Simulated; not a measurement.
# Ba2Co2S4, r2SCAN: a self-consistent calculation at fixed positions

Program: an electronic-structure code (development build), plane waves with its own PAW datasets. The cell matches entry 1005016 of the Crystallography Open Database, at 0.980 times its volume per atom.

## Input

Lengths are in Å, energies in eV and positions fractional. Keys for the starting density, mixing and convergence are left out.

```yaml
crystal:
  lattice:
    - [3.199139, 3.224618, 0.0]
    - [3.199139, -3.224618, 0.0]
    - [0.0, 0.0, -8.880885]
  atoms:
    - { symbol: Ba, position: [0.25, 0.75, 0.8019] }
    - { symbol: Ba, position: [0.75, 0.25, 0.1981] }
    - { symbol: Co, position: [0.25, 0.75, 0.4068] }
    - { symbol: Co, position: [0.75, 0.25, 0.5932] }
    - { symbol: S, position: [0.25, 0.75, 0.1504] }
    - { symbol: S, position: [0.75, 0.25, 0.8496] }
    - { symbol: S, position: [0.75, 0.75, 0.5] }
    - { symbol: S, position: [0.25, 0.25, 0.5] }
kpoints:
  mp_grid: { grid: [4, 4, 2], shift: [0.5, 0.5, 0.0] }
magnetization:
  spin_polarized: false
scf:
  occupations: { method: cold, width: 0.2213 }
  lower_state_search: "off"
hamiltonian:
  pseudopotentials: { kind: paw }
  xc: r2scan
basis:
  ecutwfc: 500
```

## Result

- Free energy: -25825.0955 eV per cell, -3228.1369 eV per atom (its zero depends on the PAW datasets)
- Energy extrapolated to zero smearing: -25825.1187 eV per cell
- Valence electrons: 78
- k-points at the start of the run: 12
- Spin: not polarised

Electrons near each atom are the smooth valence density's integral over a sphere (radii in Å: Ba 1.40, Co 1.39, S 1.32). The spheres may overlap, only waves up to 11 Å⁻¹ are summed, and the values aren't ionic charges.

| Atom | Electrons |
|---|---|
| Ba 1 | 7.36 |
| Ba 2 | 7.36 |
| Co 3 | 16.63 |
| Co 4 | 16.63 |
| S 5 | 5.38 |
| S 6 | 5.38 |
| S 7 | 5.38 |
| S 8 | 5.38 |

Long-wave Fourier components of the smooth valence density, as its integral over the cell times exp(-iG·r), in electrons:

| h k l | d, Å | Re | Im |
|---|---|---|---|
| 0 0 1 | 8.881 | -26.1 | 0.00 |
| 0 0 2 | 4.440 | 7.75 | 0.00 |
| 0 1 1 | 4.044 | 12.2 | 0.00 |
| 0 1 -1 | 4.044 | -12.2 | 0.00 |
| 1 0 1 | 4.044 | -12.2 | 0.00 |
| 1 0 -1 | 4.044 | 12.2 | 0.00 |
| 1 -1 0 | 3.225 | -33.9 | 0.00 |
| 1 1 0 | 3.199 | 33.7 | 0.00 |
| 0 1 2 | 3.175 | -22.7 | 0.00 |
| 0 1 -2 | 3.175 | 22.7 | 0.00 |
| 1 0 2 | 3.175 | 22.7 | 0.00 |
| 1 0 -2 | 3.175 | -22.7 | 0.00 |
| 1 -1 1 | 3.031 | 10.3 | 0.00 |
| 1 -1 -1 | 3.031 | 10.3 | 0.00 |

This state isn't known to be the ground state.
